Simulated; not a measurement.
# DyAs3B2, PBE: a self-consistent calculation at fixed positions

Program: an electronic-structure code (development build), plane waves with its own PAW datasets. The cell is a known structure type with other elements put in, then strained and with its atoms displaced. It was generated, and needn't be a real material.

## Input

Lengths are in Å, energies in eV and positions fractional. Keys for the starting density, mixing and convergence are left out.

```yaml
crystal:
  lattice:
    - [5.863821, 0.051028, 0.047727]
    - [-2.887719, 5.312202, 0.020413]
    - [0.0262, 0.028066, 3.420948]
  atoms:
    - { symbol: Dy, position: [0.000512, 0.978947, 0.015907] }
    - { symbol: As, position: [0.448547, 0.974054, 0.542617] }
    - { symbol: As, position: [0.543573, 0.490545, 0.533545] }
    - { symbol: As, position: [0.991539, 0.413023, 0.51883] }
    - { symbol: B, position: [0.349987, 0.648689, 0.044246] }
    - { symbol: B, position: [0.659967, 0.294357, 0.002342] }
kpoints:
  mp_grid: { grid: [4, 4, 5], shift: [0.5, 0.0, 0.5] }
magnetization:
  spin_polarized: false
scf:
  occupations: { method: fermi_dirac }
  lower_state_search: "off"
hamiltonian:
  pseudopotentials: { kind: paw }
  xc: pbe
basis:
  ecutwfc: 420
```

## Result

- Free energy: -25479.2972 eV per cell, -4246.5495 eV per atom (its zero depends on the PAW datasets)
- Energy extrapolated to zero smearing: -25478.8909 eV per cell
- Valence electrons: 71
- k-points at the start of the run: 40
- Spin: not polarised

Electrons near each atom are the smooth valence density's integral over a sphere (radii in Å: Dy 1.40, As 1.40, B 1.15). The spheres may overlap, only waves up to 11 Å⁻¹ are summed, and the values aren't ionic charges.

| Atom | Electrons |
|---|---|
| Dy 1 | 17.84 |
| As 2 | 13.98 |
| As 3 | 13.99 |
| As 4 | 13.94 |
| B 5 | 2.37 |
| B 6 | 2.51 |

Long-wave Fourier components of the smooth valence density, as its integral over the cell times exp(-iG·r), in electrons:

| h k l | d, Å | Re | Im |
|---|---|---|---|
| 0 1 0 | 5.337 | 3.41 | -3.55 |
| 1 0 0 | 5.175 | 2.32 | 0.07 |
| 1 -1 0 | 5.103 | 2.38 | -1.91 |
| 0 0 1 | 3.420 | -15.0 | 4.60 |
| 1 1 0 | 3.064 | 7.95 | -10.7 |
| 1 -2 0 | 3.019 | 0.40 | -9.17 |
| 2 -1 0 | 2.931 | 6.41 | 12.1 |
| 0 1 1 | 2.901 | 20.4 | 3.97 |
| 1 0 1 | 2.882 | 19.2 | -4.31 |
| 0 1 -1 | 2.858 | 18.8 | 6.85 |
| 1 -1 1 | 2.849 | 20.3 | -4.12 |
| 1 -1 -1 | 2.833 | 18.8 | 1.30 |
| 1 0 -1 | 2.825 | 19.1 | 4.19 |
| 0 2 0 | 2.668 | 32.1 | 14.8 |

This state isn't known to be the ground state.
